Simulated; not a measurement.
# Na4Mg2Sn2Tl, r2SCAN: a self-consistent calculation at fixed positions

Program: an electronic-structure code (development build), plane waves with its own PAW datasets. The cell is a crystal's, with a point defect. It was generated, and needn't be a real material.

## Input

Lengths are in Å, energies in eV and positions fractional. Keys for the starting density, mixing and convergence are left out.

```yaml
crystal:
  lattice:
    - [5.290019, 0.024622, 0.082397]
    - [-2.623687, 4.719861, 0.031005]
    - [0.164759, 0.16671, 10.912433]
  atoms:
    - { symbol: Na, position: [0.330749, 0.658559, 0.579646] }
    - { symbol: Na, position: [0.660928, 0.334995, 0.080092] }
    - { symbol: Na, position: [0.328208, 0.660817, 0.927336] }
    - { symbol: Na, position: [0.674029, 0.333115, 0.421611] }
    - { symbol: Mg, position: [0.994577, 0.003486, 0.25054] }
    - { symbol: Mg, position: [0.999999, 0.00273, 0.756775] }
    - { symbol: Sn, position: [0.346318, 0.667711, 0.250822] }
    - { symbol: Sn, position: [0.662155, 0.337139, 0.752122] }
    - { symbol: Tl, position: [0.030173, 0.989854, 0.017742] }
kpoints:
  mp_grid: { grid: [4, 4, 2], shift: [0.5, 0.0, 0.5] }
magnetization:
  spin_polarized: false
scf:
  occupations: { method: fermi_dirac }
  lower_state_search: "off"
hamiltonian:
  pseudopotentials: { kind: paw }
  xc: r2scan
basis:
  ecutwfc: 500
```

## Result

- Free energy: -33344.0778 eV per cell, -3704.8975 eV per atom (its zero depends on the PAW datasets)
- Energy extrapolated to zero smearing: -33344.0290 eV per cell
- Valence electrons: 97
- k-points at the start of the run: 16
- Spin: not polarised

Electrons near each atom are the smooth valence density's integral over a sphere (radii in Å: Na 1.40, Mg 1.40, Sn 1.40, Tl 1.40). The spheres may overlap, only waves up to 11 Å⁻¹ are summed, and the values aren't ionic charges.

| Atom | Electrons |
|---|---|
| Na 1 | 8.17 |
| Na 2 | 8.25 |
| Na 3 | 8.23 |
| Na 4 | 8.18 |
| Mg 5 | 8.88 |
| Mg 6 | 8.77 |
| Sn 7 | 12.16 |
| Sn 8 | 12.16 |
| Tl 9 | 11.40 |

Long-wave Fourier components of the smooth valence density, as its integral over the cell times exp(-iG·r), in electrons:

| h k l | d, Å | Re | Im |
|---|---|---|---|
| 0 0 1 | 10.905 | 12.9 | -1.66 |
| 0 0 2 | 5.452 | -12.7 | -1.59 |
| 0 1 0 | 4.730 | -0.62 | 0.15 |
| 1 0 0 | 4.633 | -0.61 | -1.41 |
| 1 -1 0 | 4.599 | 1.34 | -1.57 |
| 0 1 1 | 4.388 | 16.0 | -0.78 |
| 1 0 1 | 4.329 | 3.60 | -2.39 |
| 0 1 -1 | 4.292 | 3.29 | 2.10 |
| 1 -1 1 | 4.256 | 16.2 | -3.70 |
| 1 -1 -1 | 4.220 | 2.89 | -1.74 |
| 1 0 -1 | 4.202 | 14.1 | -1.73 |
| 0 0 3 | 3.635 | 7.32 | -2.76 |
| 0 1 2 | 3.628 | -5.38 | -0.05 |
| 1 0 2 | 3.605 | -5.62 | -3.07 |

This state isn't known to be the ground state.
